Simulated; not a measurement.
# In2Se4Ga2, r2SCAN with spin-orbit coupling: a self-consistent calculation at fixed positions

Program: an electronic-structure code (development build), plane waves with its own PAW datasets. The cell is a known structure type with other elements put in, at an estimated volume. It was generated, and needn't be a real material.

## Input

Lengths are in Å, energies in eV and positions fractional. Keys for the starting density, mixing and convergence are left out.

```yaml
crystal:
  lattice:
    - [0.0, 0.0, 6.347981]
    - [4.080272, -4.080272, 3.173991]
    - [4.080272, 4.080272, -3.173991]
  atoms:
    - { symbol: In, position: [0.25, 0.0, 0.0] }
    - { symbol: In, position: [0.75, 0.0, 0.0] }
    - { symbol: Se, position: [0.6667, 0.5, 0.8334] }
    - { symbol: Se, position: [0.1667, 0.1666, 0.5] }
    - { symbol: Se, position: [0.3333, 0.5, 0.1666] }
    - { symbol: Se, position: [0.8333, 0.8334, 0.5] }
    - { symbol: Ga, position: [0.75, 0.5, 0.5] }
    - { symbol: Ga, position: [0.25, 0.5, 0.5] }
kpoints:
  mp_grid: { grid: [4, 3, 3], shift: [0.5, 0.0, 0.0] }
magnetization:
  noncollinear: true
  spin_orbit: true
scf:
  occupations: { method: fermi_dirac }
hamiltonian:
  pseudopotentials: { kind: paw_fr }
  xc: r2scan
basis:
  ecutwfc: 500
```

## Result

- Free energy: -40683.8998 eV per cell, -5085.4875 eV per atom (its zero depends on the PAW datasets)
- Energy extrapolated to zero smearing: -40683.8959 eV per cell
- Valence electrons: 116
- k-points at the start of the run: 12
- Spin: spinor wavefunctions, with every site's spin moment under 0.01 μB

Electrons near each atom are the smooth valence density's integral over a sphere (radii in Å: In 1.40, Se 1.40, Ga 1.40). The spheres may overlap, only waves up to 11 Å⁻¹ are summed, and the values aren't ionic charges.

| Atom | Electrons |
|---|---|
| In 1 | 11.18 |
| In 2 | 11.18 |
| Se 3 | 15.02 |
| Se 4 | 15.02 |
| Se 5 | 15.02 |
| Se 6 | 15.02 |
| Ga 7 | 11.99 |
| Ga 8 | 11.99 |

Long-wave Fourier components of the smooth valence density, as its integral over the cell times exp(-iG·r), in electrons:

| h k l | d, Å | Re | Im |
|---|---|---|---|
| 0 0 1 | 5.770 | -15.4 | 0.00 |
| 0 1 0 | 5.770 | -15.4 | 0.00 |
| 0 1 -1 | 4.080 | 13.8 | 0.00 |
| 0 1 1 | 4.080 | 13.8 | 0.00 |
| 2 1 -1 | 3.174 | 11.1 | 0.00 |
| 1 0 1 | 3.164 | -33.9 | 0.00 |
| 1 -1 0 | 3.164 | 33.9 | 0.00 |
| 1 0 -2 | 3.164 | 33.9 | 0.00 |
| 1 1 -2 | 3.164 | -33.9 | 0.00 |
| 1 2 -1 | 3.164 | 33.9 | 0.00 |
| 1 1 1 | 3.164 | 33.9 | 0.00 |
| 1 2 0 | 3.164 | -33.9 | 0.00 |
| 1 -1 -1 | 3.164 | -33.9 | 0.00 |
| 0 0 2 | 2.885 | 42.6 | 0.00 |

This state isn't known to be the ground state.
